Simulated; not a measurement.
# N2Bi2Ca6, PBE: a self-consistent calculation at fixed positions

Program: an electronic-structure code (development build), plane waves with its own PAW datasets. The cell is strained, with displaced atoms. It was generated, and needn't be a real material.

## Input

Lengths are in Å, energies in eV and positions fractional. Keys for the starting density, mixing and convergence are left out.

```yaml
crystal:
  lattice:
    - [5.019553, 0.047961, -5.080742]
    - [0.018246, 5.059862, -0.029715]
    - [4.961788, -0.01147, 5.022978]
  atoms:
    - { symbol: "N", position: [0.0018, 0.495868, 0.473418] }
    - { symbol: "N", position: [0.500903, 0.475347, 0.982969] }
    - { symbol: Bi, position: [0.021381, 0.997503, 0.973839] }
    - { symbol: Bi, position: [0.507428, 0.974738, 0.490783] }
    - { symbol: Ca, position: [0.242216, 0.515989, 0.746996] }
    - { symbol: Ca, position: [0.750227, 0.525191, 0.244757] }
    - { symbol: Ca, position: [0.990571, 0.039616, 0.499349] }
    - { symbol: Ca, position: [0.460398, 0.964194, 0.977726] }
    - { symbol: Ca, position: [0.263872, 0.490185, 0.258642] }
    - { symbol: Ca, position: [0.746582, 0.50793, 0.758018] }
kpoints:
  mp_grid: { grid: [3, 4, 3], shift: [0.5, 0.5, 0.5] }
magnetization:
  spin_polarized: false
scf:
  occupations: { method: fermi_dirac }
  lower_state_search: "off"
hamiltonian:
  pseudopotentials: { kind: paw }
  xc: pbe
basis:
  ecutwfc: 420
```

## Result

- Free energy: -36471.7549 eV per cell, -3647.1755 eV per atom (its zero depends on the PAW datasets)
- Energy extrapolated to zero smearing: -36471.7545 eV per cell
- Valence electrons: 100
- k-points at the start of the run: 18
- Spin: not polarised

Electrons near each atom are the smooth valence density's integral over a sphere (radii in Å: N 1.02, Bi 1.40, Ca 1.40). The spheres may overlap, only waves up to 11 Å⁻¹ are summed, and the values aren't ionic charges.

| Atom | Electrons |
|---|---|
| N 1 | 4.68 |
| N 2 | 4.67 |
| Bi 3 | 12.97 |
| Bi 4 | 12.96 |
| Ca 5 | 8.49 |
| Ca 6 | 8.47 |
| Ca 7 | 8.50 |
| Ca 8 | 8.49 |
| Ca 9 | 8.47 |
| Ca 10 | 8.47 |

Long-wave Fourier components of the smooth valence density, as its integral over the cell times exp(-iG·r), in electrons:

| h k l | d, Å | Re | Im |
|---|---|---|---|
| 1 0 0 | 7.141 | -0.35 | -2.80 |
| 0 0 1 | 7.060 | -0.12 | 2.31 |
| 0 1 0 | 5.059 | -1.56 | 2.96 |
| 1 0 -1 | 5.051 | -1.66 | -4.32 |
| 1 0 1 | 4.990 | -0.52 | -2.06 |
| 1 1 0 | 4.155 | -0.17 | -6.31 |
| 0 1 -1 | 4.119 | 0.42 | -0.99 |
| 0 1 1 | 4.106 | -0.55 | 3.53 |
| 1 -1 0 | 4.103 | 1.31 | 1.94 |
| 1 1 -1 | 3.596 | 14.3 | -5.47 |
| 2 0 0 | 3.571 | 13.2 | 0.51 |
| 1 1 1 | 3.566 | 15.2 | 1.32 |
| 1 -1 -1 | 3.554 | 13.4 | -6.99 |
| 1 -1 1 | 3.540 | 14.4 | -7.34 |

This state isn't known to be the ground state.
